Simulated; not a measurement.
# K4F10Sn2, r2SCAN: a self-consistent calculation at fixed positions

Program: an electronic-structure code (development build), plane waves with its own PAW datasets. The cell is a known structure type with other elements put in, at an estimated volume. It was generated, and needn't be a real material.

## Input

Lengths are in Å, energies in eV and positions fractional. Keys for the starting density, mixing and convergence are left out.

```yaml
crystal:
  lattice:
    - [6.250424, 0.0, 0.0]
    - [3.125212, -6.833657, 0.0]
    - [0.0, 0.0, -6.49589]
  atoms:
    - { symbol: K, position: [0.7521, 0.4958, 0.75] }
    - { symbol: K, position: [0.2479, 0.5042, 0.25] }
    - { symbol: F, position: [0.3521, 0.7626, 0.9659] }
    - { symbol: F, position: [0.6479, 0.2374, 0.4659] }
    - { symbol: F, position: [0.1147, 0.2374, 0.0341] }
    - { symbol: F, position: [0.8853, 0.7626, 0.5341] }
    - { symbol: F, position: [0.6479, 0.2374, 0.0341] }
    - { symbol: F, position: [0.3521, 0.7626, 0.5341] }
    - { symbol: F, position: [0.8853, 0.7626, 0.9659] }
    - { symbol: F, position: [0.1147, 0.2374, 0.4659] }
    - { symbol: F, position: [0.2302, 0.5396, 0.75] }
    - { symbol: F, position: [0.7698, 0.4604, 0.25] }
    - { symbol: K, position: [0.5702, 0.8596, 0.25] }
    - { symbol: K, position: [0.4298, 0.1404, 0.75] }
    - { symbol: Sn, position: [0.0896, 0.8208, 0.75] }
    - { symbol: Sn, position: [0.9104, 0.1792, 0.25] }
kpoints:
  mp_grid: { grid: [3, 3, 3], shift: [0.0, 0.0, 0.5] }
magnetization:
  spin_polarized: false
scf:
  occupations: { method: fermi_dirac, width: 0.0444 }
  lower_state_search: "off"
hamiltonian:
  pseudopotentials: { kind: paw }
  xc: r2scan
basis:
  ecutwfc: 500
```

## Result

- Free energy: -26359.2135 eV per cell, -1647.4508 eV per atom (its zero depends on the PAW datasets)
- Energy extrapolated to zero smearing: -26359.1936 eV per cell
- Valence electrons: 134
- k-points at the start of the run: 8
- Spin: not polarised

Electrons near each atom are the smooth valence density's integral over a sphere (radii in Å: K 1.40, F 0.96, Sn 1.40). The spheres may overlap, only waves up to 11 Å⁻¹ are summed, and the values aren't ionic charges.

| Atom | Electrons |
|---|---|
| K 1 | 7.80 |
| K 2 | 7.80 |
| F 3 | 6.73 |
| F 4 | 6.73 |
| F 5 | 6.73 |
| F 6 | 6.73 |
| F 7 | 6.73 |
| F 8 | 6.73 |
| F 9 | 6.73 |
| F 10 | 6.73 |
| F 11 | 6.79 |
| F 12 | 6.79 |
| K 13 | 7.85 |
| K 14 | 7.85 |
| Sn 15 | 12.52 |
| Sn 16 | 12.52 |

Long-wave Fourier components of the smooth valence density, as its integral over the cell times exp(-iG·r), in electrons:

| h k l | d, Å | Re | Im |
|---|---|---|---|
| 0 1 0 | 6.834 | -4.17 | 0.00 |
| 1 0 0 | 5.684 | 12.0 | 0.00 |
| 1 1 0 | 5.684 | 12.0 | 0.00 |
| 0 1 1 | 4.708 | -22.3 | 0.00 |
| 0 1 -1 | 4.708 | 22.3 | 0.00 |
| 1 0 1 | 4.278 | 16.7 | 0.00 |
| 1 0 -1 | 4.278 | -16.7 | 0.00 |
| 1 1 1 | 4.278 | -16.7 | 0.00 |
| 1 1 -1 | 4.278 | 16.7 | 0.00 |
| 1 2 0 | 3.682 | -12.9 | 0.00 |
| 1 -1 0 | 3.682 | -12.9 | 0.00 |
| 0 2 0 | 3.417 | -37.9 | 0.00 |
| 0 0 2 | 3.248 | -8.29 | 0.00 |
| 1 2 1 | 3.203 | -27.9 | 0.00 |

This state isn't known to be the ground state.
